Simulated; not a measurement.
# Cd2Cl2O2H2, a composed functional: a self-consistent calculation at fixed positions

Program: an electronic-structure code (development build), plane waves with its own PAW datasets. The cell is strained, with displaced atoms. It was generated, and needn't be a real material.

## Input

Lengths are in Å, energies in eV and positions fractional. Keys for the starting density, mixing and convergence are left out.

```yaml
crystal:
  lattice:
    - [1.796099, 3.21006, 0.111225]
    - [-1.769131, 3.19449, 0.087313]
    - [0.067099, 0.321642, 10.092577]
  atoms:
    - { symbol: Cd, position: [0.349386, 0.29876, 0.002593] }
    - { symbol: Cd, position: [0.681414, 0.618147, 0.500965] }
    - { symbol: Cl, position: [0.354118, 0.323524, 0.342582] }
    - { symbol: Cl, position: [0.7209, 0.654584, 0.845749] }
    - { symbol: O, position: [0.025401, 0.979787, 0.105734] }
    - { symbol: O, position: [0.996302, 0.003765, 0.597466] }
    - { symbol: H, position: [0.965481, 0.018294, 0.013942] }
    - { symbol: H, position: [0.02315, 0.01754, 0.476628] }
kpoints:
  mp_grid: { grid: [4, 4, 1], shift: [0, 0, 0] }
magnetization:
  spin_polarized: false
scf:
  occupations: { method: fermi_dirac }
hamiltonian:
  pseudopotentials: { kind: paw }
  xc: { preset: r2scan0, exx: 0.183 }
basis:
  ecutwfc: 500
```

## Result

The hybrid ran on the mesh above. Its free energy and density were then corrected to a 6×6×2 mesh, by adding the change that an r2SCAN run showed between the two meshes.

- Free energy: -19872.0176 eV per cell, -2484.0022 eV per atom (its zero depends on the PAW datasets)
- Valence electrons: 68
- k-points at the start of the run: 10
- Spin: not polarised

Electrons near each atom are the smooth valence density's integral over a sphere (radii in Å: Cd 1.40, Cl 1.28, O 0.95, H 0.66). The spheres may overlap, only waves up to 11 Å⁻¹ are summed, and the values aren't ionic charges.

| Atom | Electrons |
|---|---|
| Cd 1 | 18.69 |
| Cd 2 | 18.77 |
| Cl 3 | 6.27 |
| Cl 4 | 6.26 |
| O 5 | 5.83 |
| O 6 | 5.63 |
| H 7 | 1.17 |
| H 8 | 0.70 |

Long-wave Fourier components of the smooth valence density, as its integral over the cell times exp(-iG·r), in electrons:

| h k l | d, Å | Re | Im |
|---|---|---|---|
| 0 0 1 | 10.077 | -0.08 | -0.74 |
| 0 0 2 | 5.039 | 34.3 | -1.02 |
| 0 0 3 | 3.359 | -0.67 | -0.36 |
| 1 1 0 | 3.197 | -6.57 | -1.60 |
| 1 0 0 | 3.124 | -6.51 | 1.45 |
| 1 1 1 | 3.104 | 0.36 | 19.8 |
| 0 1 0 | 3.103 | -7.74 | -3.73 |
| 1 0 1 | 3.020 | -7.50 | -19.1 |
| 1 1 -1 | 2.994 | -9.32 | 21.4 |
| 0 1 1 | 2.982 | 0.65 | -18.5 |
| 0 1 -1 | 2.950 | 10.1 | -17.2 |
| 1 0 -1 | 2.949 | 4.15 | -20.9 |
| 1 1 2 | 2.780 | -7.21 | -13.6 |
| 1 0 2 | 2.707 | -9.59 | -8.79 |

This state isn't known to be the ground state.
